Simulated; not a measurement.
# Ce3CuI3, PBE +U: a self-consistent calculation at fixed positions

Program: an electronic-structure code (development build), plane waves with its own PAW datasets. The cell is a known structure type with other elements put in, at an estimated volume. It was generated, and needn't be a real material.

## Input

Lengths are in Å, energies in eV and positions fractional. Keys for the starting density, mixing and convergence are left out.

```yaml
crystal:
  lattice:
    - [6.21506186, 0.0, 0.0]
    - [0.0, 6.21506186, 0.0]
    - [0.0, 0.0, 6.21506186]
  atoms:
    - { symbol: Ce, position: [0.5, 0.5, 0.0], spin: 1.0 }
    - { symbol: Ce, position: [0.0, 0.5, 0.5], spin: 1.0 }
    - { symbol: Ce, position: [0.5, 0.0, 0.5], spin: 1.0 }
    - { symbol: Cu, position: [0.5, 0.5, 0.5], spin: 1.0 }
    - { symbol: I, position: [0.5, 0.0, 0.0] }
    - { symbol: I, position: [0.0, 0.5, 0.0] }
    - { symbol: I, position: [0.0, 0.0, 0.5] }
kpoints:
  mp_grid: { grid: [3, 3, 3], shift: [0.5, 0.5, 0.5] }
magnetization:
  spin_polarized: true
  magnetic_field: -34.62
scf:
  occupations: { method: fermi_dirac, width: 0.0787 }
hamiltonian:
  pseudopotentials: { kind: paw }
  xc: pbe
  hubbard:
    projectors: all-electron-ortho-atomic
    sites:
      - { species: Ce, l: f, u: 6.88, j: 0.88 }
      - { species: Cu, l: d, u: 6.35, j: 0.71 }
basis:
  ecutwfc: 420
```

## Result

- Free energy: -48893.4598 eV per cell, -6984.7800 eV per atom (its zero depends on the PAW datasets)
- Energy extrapolated to zero smearing: -48893.4073 eV per cell
- Valence electrons: 106
- k-points at the start of the run: 14 (the crystal's symmetry wasn't imposed)
- Spin: collinear
- Total spin moment of the cell: about -3.6 μB

Electrons near each atom are the smooth valence density's integral over a sphere (radii in Å: Ce 1.40, Cu 1.40, I 1.40). The spheres may overlap, only waves up to 11 Å⁻¹ are summed, and the values aren't ionic charges. The spin moments are the program's own, from other spheres that don't overlap.

| Atom | Electrons | Spin moment, μB |
|---|---|---|
| Ce 1 | 9.31 | -1.05 |
| Ce 2 | 9.31 | -1.05 |
| Ce 3 | 9.31 | -1.05 |
| Cu 4 | 18.44 | -0.06 |
| I 5 | 15.21 | 0.00 |
| I 6 | 15.21 | 0.00 |
| I 7 | 15.21 | 0.00 |

Long-wave Fourier components of the smooth valence density, as its integral over the cell times exp(-iG·r), in electrons:

| h k l | d, Å | Re | Im |
|---|---|---|---|
| 0 0 1 | 6.215 | -12.4 | 0.00 |
| 0 1 0 | 6.215 | -12.4 | 0.00 |
| 1 0 0 | 6.215 | -12.4 | 0.00 |
| 0 1 1 | 4.395 | -3.48 | 0.00 |
| 0 1 -1 | 4.395 | -3.48 | 0.00 |
| 1 0 1 | 4.395 | -3.48 | 0.00 |
| 1 0 -1 | 4.395 | -3.48 | 0.00 |
| 1 1 0 | 4.395 | -3.48 | 0.00 |
| 1 -1 0 | 4.395 | -3.48 | 0.00 |
| 1 1 1 | 3.588 | -32.8 | 0.00 |
| 1 1 -1 | 3.588 | -32.8 | 0.00 |
| 1 -1 1 | 3.588 | -32.8 | 0.00 |
| 1 -1 -1 | 3.588 | -32.8 | 0.00 |
| 0 0 2 | 3.107 | 60.5 | 0.00 |

This state isn't known to be the ground state. An open f shell has many self-consistent states, and a run often ends in a higher one.
